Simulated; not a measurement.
# Na2O6Fe4, PBE +U: a self-consistent calculation at fixed positions

Program: an electronic-structure code (development build), plane waves with its own PAW datasets. The cell matches entry 1529899 of the Crystallography Open Database, at 0.991 times its volume per atom.

## Input

Lengths are in Å, energies in eV and positions fractional. Keys for the starting density, mixing and convergence are left out.

```yaml
crystal:
  lattice:
    - [3.03818124, 0.0, 7.75548857]
    - [-1.51909062, 2.63114273, 0.0]
    - [3.03818124, 0.0, -7.75548857]
  atoms:
    - { symbol: Na, position: [0.25, 0.0, 0.75] }
    - { symbol: Na, position: [0.75, 0.0, 0.25] }
    - { symbol: O, position: [0.499165, 0.66667, 0.834165] }
    - { symbol: O, position: [0.999165, 0.66667, 0.334165] }
    - { symbol: O, position: [0.000835, 0.33333, 0.665835] }
    - { symbol: O, position: [0.500835, 0.33333, 0.165835] }
    - { symbol: O, position: [0.0, 0.0, 0.0] }
    - { symbol: O, position: [0.5, 0.0, 0.5] }
    - { symbol: Fe, position: [0.249015, 0.66667, 0.084315], spin: 4.0 }
    - { symbol: Fe, position: [0.749015, 0.66667, 0.584315], spin: 4.0 }
    - { symbol: Fe, position: [0.250985, 0.33333, 0.415685], spin: -4.0 }
    - { symbol: Fe, position: [0.750985, 0.33333, 0.915685], spin: -4.0 }
kpoints:
  mp_grid: { grid: [4, 7, 4], shift: [0.5, 0.5, 0.5] }
magnetization:
  spin_polarized: true
scf:
  occupations: { method: fermi_dirac }
hamiltonian:
  pseudopotentials: { kind: paw }
  xc: pbe
  hubbard:
    projectors: all-electron-ortho-atomic
    sites: [{ species: Fe, l: d, u: 5.02, j: 0.54 }]
total_charge: -2
basis:
  ecutwfc: 420
```

## Result

- Free energy: -24269.6246 eV per cell, -2022.4687 eV per atom (its zero depends on the PAW datasets)
- Energy extrapolated to zero smearing: -24269.6246 eV per cell
- Valence electrons: 120
- k-points at the start of the run: 56 (the crystal's symmetry wasn't imposed)
- Spin: collinear
- Total spin moment of the cell: about 0.0 μB

Electrons near each atom are the smooth valence density's integral over a sphere (radii in Å: Na 1.40, O 0.95, Fe 1.40). The spheres may overlap, only waves up to 11 Å⁻¹ are summed, and the values aren't ionic charges. The spin moments are the program's own, from other spheres that don't overlap.

| Atom | Electrons | Spin moment, μB |
|---|---|---|
| Na 1 | 9.07 | 0.00 |
| Na 2 | 9.07 | 0.00 |
| O 3 | 5.73 | -0.16 |
| O 4 | 5.73 | -0.16 |
| O 5 | 5.73 | 0.16 |
| O 6 | 5.73 | 0.16 |
| O 7 | 5.77 | 0.00 |
| O 8 | 5.77 | 0.00 |
| Fe 9 | 15.50 | 3.40 |
| Fe 10 | 15.50 | 3.40 |
| Fe 11 | 15.50 | -3.40 |
| Fe 12 | 15.50 | -3.40 |

Long-wave Fourier components of the smooth valence density, as its integral over the cell times exp(-iG·r), in electrons:

| h k l | d, Å | Re | Im |
|---|---|---|---|
| 1 0 -1 | 7.755 | 13.3 | 0.00 |
| 2 0 -2 | 3.878 | -9.59 | 0.00 |
| 0 1 -1 | 2.982 | 0.06 | 0.00 |
| 1 -1 0 | 2.982 | -0.06 | 0.00 |
| 0 1 0 | 2.631 | -8.43 | 0.00 |
| 1 0 1 | 2.631 | -8.35 | 0.00 |
| 1 -1 1 | 2.631 | -8.43 | 0.00 |
| 3 0 -3 | 2.585 | -29.7 | 0.00 |
| 1 1 -1 | 2.492 | 7.58 | 0.00 |
| 1 -1 -1 | 2.492 | -29.2 | 0.00 |
| 0 0 2 | 2.492 | 7.53 | 0.00 |
| 0 1 -2 | 2.492 | -29.2 | 0.00 |
| 2 0 0 | 2.492 | -29.0 | 0.00 |
| 2 -1 0 | 2.492 | 7.58 | 0.00 |

This state isn't known to be the ground state.
